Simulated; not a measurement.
# In2Pr2Ag3, a composed functional: a self-consistent calculation at fixed positions

Program: an electronic-structure code (development build), plane waves with its own PAW datasets. The cell is a crystal's, with a point defect. It was generated, and needn't be a real material.

## Input

Lengths are in Å, energies in eV and positions fractional. Keys for the starting density, mixing and convergence are left out.

```yaml
crystal:
  lattice:
    - [-3.457689, 0.01316, 3.454798]
    - [3.46184, -0.000824, 3.458948]
    - [-0.013985, 6.925826, 0.012336]
  atoms:
    - { symbol: In, position: [0.999905, 0.008029, 0.990521] }
    - { symbol: In, position: [0.530379, 0.498418, 0.500599] }
    - { symbol: Pr, position: [0.990242, 0.990316, 0.496237] }
    - { symbol: Pr, position: [0.505108, 0.490039, 0.995347] }
    - { symbol: Ag, position: [0.499797, 0.000422, 0.763825] }
    - { symbol: Ag, position: [0.978863, 0.495293, 0.752021] }
    - { symbol: Ag, position: [0.496014, 0.986289, 0.260737] }
kpoints:
  mp_grid: { grid: [4, 4, 3], shift: [0.5, 0.5, 0.0] }
magnetization:
  spin_polarized: false
scf:
  occupations: { method: methfessel_paxton, width: 0.2061 }
  lower_state_search: standard
hamiltonian:
  pseudopotentials: { kind: paw }
  xc: { exchange: r2scan, correlation: pbe }
basis:
  ecutwfc: 500
```

## Result

- Free energy: -47927.7838 eV per cell, -6846.8263 eV per atom (its zero depends on the PAW datasets)
- Energy extrapolated to zero smearing: -47927.7510 eV per cell
- Valence electrons: 109
- k-points at the start of the run: 24
- Spin: not polarised

Electrons near each atom are the smooth valence density's integral over a sphere (radii in Å: In 1.40, Pr 1.40, Ag 1.40). The spheres may overlap, only waves up to 11 Å⁻¹ are summed, and the values aren't ionic charges.

| Atom | Electrons |
|---|---|
| In 1 | 11.52 |
| In 2 | 11.52 |
| Pr 3 | 10.42 |
| Pr 4 | 10.43 |
| Ag 5 | 18.22 |
| Ag 6 | 18.24 |
| Ag 7 | 18.20 |

Long-wave Fourier components of the smooth valence density, as its integral over the cell times exp(-iG·r), in electrons:

| h k l | d, Å | Re | Im |
|---|---|---|---|
| 0 0 1 | 6.926 | 0.54 | 18.2 |
| 0 1 0 | 4.894 | 16.0 | 0.22 |
| 1 0 0 | 4.888 | -16.1 | 4.55 |
| 1 0 1 | 4.004 | 0.69 | 13.0 |
| 0 1 -1 | 3.997 | 1.58 | 13.4 |
| 0 1 1 | 3.996 | 5.20 | -16.2 |
| 1 0 -1 | 3.983 | 5.37 | -16.9 |
| 0 0 2 | 3.463 | -11.1 | 6.29 |
| 1 -1 0 | 3.460 | -11.5 | -2.53 |
| 1 1 0 | 3.457 | -11.3 | -4.71 |
| 1 -1 1 | 3.100 | 1.87 | -11.0 |
| 1 1 1 | 3.097 | 0.40 | -11.7 |
| 1 -1 -1 | 3.090 | -2.49 | 13.6 |
| 1 1 -1 | 3.089 | -0.94 | 12.8 |

This state isn't known to be the ground state.
